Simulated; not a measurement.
# Rh2V6, PBE with spin-orbit coupling: a self-consistent calculation at fixed positions

Program: an electronic-structure code (development build), plane waves with its own PAW datasets. The cell is a known structure type with other elements put in, at an estimated volume. It was generated, and needn't be a real material.

## Input

Lengths are in Å, energies in eV and positions fractional. Keys for the starting density, mixing and convergence are left out.

```yaml
crystal:
  lattice:
    - [4.751579, 0.0, 0.0]
    - [0.0, 4.751579, 0.0]
    - [0.0, 0.0, 4.751579]
  atoms:
    - { symbol: Rh, position: [0.0, 0.0, 0.0], spin: 1, spin_axis: [0.0, 0.0, 1.0] }
    - { symbol: Rh, position: [0.5, 0.5, 0.5], spin: 1, spin_axis: [0.0, 0.0, 1.0] }
    - { symbol: V, position: [0.25, 0.0, 0.5], spin: 2, spin_axis: [0.0, 0.0, 1.0] }
    - { symbol: V, position: [0.5, 0.75, 0.0], spin: 2, spin_axis: [0.0, 0.0, 1.0] }
    - { symbol: V, position: [0.75, 0.0, 0.5], spin: 2, spin_axis: [0.0, 0.0, 1.0] }
    - { symbol: V, position: [0.5, 0.25, 0.0], spin: 2, spin_axis: [0.0, 0.0, 1.0] }
    - { symbol: V, position: [0.0, 0.5, 0.75], spin: 2, spin_axis: [0.0, 0.0, 1.0] }
    - { symbol: V, position: [0.0, 0.5, 0.25], spin: 2, spin_axis: [0.0, 0.0, 1.0] }
kpoints:
  mp_grid: { grid: [4, 4, 4], shift: [0.0, 0.0, 0.0] }
magnetization:
  noncollinear: true
  spin_orbit: true
scf:
  occupations: { method: fermi_dirac }
hamiltonian:
  pseudopotentials: { kind: paw_fr }
  xc: pbe
basis:
  ecutwfc: 420
```

## Result

- Free energy: -30287.2024 eV per cell, -3785.9003 eV per atom (its zero depends on the PAW datasets)
- Energy extrapolated to zero smearing: -30287.0891 eV per cell
- Valence electrons: 112
- k-points at the start of the run: 18
- Spin: spinor wavefunctions, with every site's spin moment under 0.01 μB

Electrons near each atom are the smooth valence density's integral over a sphere (radii in Å: Rh 1.40, V 1.40). The spheres may overlap, only waves up to 11 Å⁻¹ are summed, and the values aren't ionic charges.

| Atom | Electrons |
|---|---|
| Rh 1 | 16.60 |
| Rh 2 | 16.60 |
| V 3 | 12.54 |
| V 4 | 12.54 |
| V 5 | 12.54 |
| V 6 | 12.54 |
| V 7 | 12.54 |
| V 8 | 12.54 |

Long-wave Fourier components of the smooth valence density, as its integral over the cell times exp(-iG·r), in electrons:

| h k l | d, Å | Re | Im |
|---|---|---|---|
| 0 1 1 | 3.360 | 5.23 | 0.00 |
| 0 1 -1 | 3.360 | 5.23 | 0.00 |
| 1 0 1 | 3.360 | 5.23 | 0.00 |
| 1 0 -1 | 3.360 | 5.23 | 0.00 |
| 1 1 0 | 3.360 | 5.23 | 0.00 |
| 1 -1 0 | 3.360 | 5.23 | 0.00 |
| 0 0 2 | 2.376 | 30.6 | 0.00 |
| 0 2 0 | 2.376 | 30.6 | 0.00 |
| 2 0 0 | 2.376 | 30.6 | 0.00 |
| 0 1 2 | 2.125 | 24.2 | 0.00 |
| 0 1 -2 | 2.125 | 24.2 | 0.00 |
| 0 2 1 | 2.125 | -24.2 | 0.00 |
| 0 2 -1 | 2.125 | -24.2 | 0.00 |
| 1 0 2 | 2.125 | -24.2 | 0.00 |

This state isn't known to be the ground state.
